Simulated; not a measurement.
# NBrH4, PBE: a self-consistent calculation at fixed positions

Program: an electronic-structure code (development build), plane waves with its own PAW datasets. The cell is strained, with displaced atoms. It was generated, and needn't be a real material.

## Input

Lengths are in Å, energies in eV and positions fractional. Keys for the starting density, mixing and convergence are left out.

```yaml
crystal:
  lattice:
    - [4.122175, 0.035343, -0.007017]
    - [0.035343, 4.005532, 0.137159]
    - [-0.007017, 0.137159, 3.939548]
  atoms:
    - { symbol: "N", position: [0.006113, 0.002651, 0.005823] }
    - { symbol: Br, position: [0.505028, 0.496175, 0.482552] }
    - { symbol: H, position: [0.148675, 0.142822, 0.144421] }
    - { symbol: H, position: [0.15125, 0.849663, 0.859674] }
    - { symbol: H, position: [0.850741, 0.858107, 0.144881] }
    - { symbol: H, position: [0.833835, 0.153384, 0.856196] }
kpoints:
  mp_grid: { grid: [5, 5, 5], shift: [0.5, 0.5, 0.5] }
magnetization:
  spin_polarized: false
scf:
  occupations: { method: fermi_dirac }
  lower_state_search: "off"
hamiltonian:
  pseudopotentials: { kind: paw }
  xc: pbe
basis:
  ecutwfc: 420
```

## Result

- Free energy: -3233.7044 eV per cell, -538.9507 eV per atom (its zero depends on the PAW datasets)
- Energy extrapolated to zero smearing: -3233.7044 eV per cell
- Valence electrons: 16
- k-points at the start of the run: 63
- Spin: not polarised

Electrons near each atom are the smooth valence density's integral over a sphere (radii in Å: N 1.02, Br 1.40, H 0.66). The spheres may overlap, only waves up to 11 Å⁻¹ are summed, and the values aren't ionic charges.

| Atom | Electrons |
|---|---|
| N 1 | 5.64 |
| Br 2 | 6.10 |
| H 3 | 0.96 |
| H 4 | 0.88 |
| H 5 | 0.96 |
| H 6 | 0.85 |

Long-wave Fourier components of the smooth valence density, as the integral over the cell of the density times exp(-iG·r), in electrons:

| h k l | d, Å | Re | Im |
|---|---|---|---|
| 1 0 0 | 4.122 | 1.12 | 0.03 |
| 0 1 0 | 3.998 | 1.26 | -0.18 |
| 0 0 1 | 3.933 | 1.35 | -0.63 |
| 0 1 1 | 2.906 | 6.87 | 0.14 |
| 1 1 0 | 2.895 | 6.84 | -0.16 |
| 1 0 -1 | 2.852 | 6.67 | -0.31 |
| 1 -1 0 | 2.845 | 6.58 | -0.23 |
| 1 0 1 | 2.839 | 6.60 | -0.09 |
| 0 1 -1 | 2.712 | 6.21 | -0.08 |
| 1 1 1 | 2.386 | 1.63 | 0.43 |
| 1 -1 -1 | 2.364 | 1.61 | 1.18 |
| 1 1 -1 | 2.281 | 1.73 | -0.65 |
| 1 -1 1 | 2.250 | 1.66 | -1.09 |
| 2 0 0 | 2.061 | 2.72 | -0.24 |

This state isn't known to be the ground state.
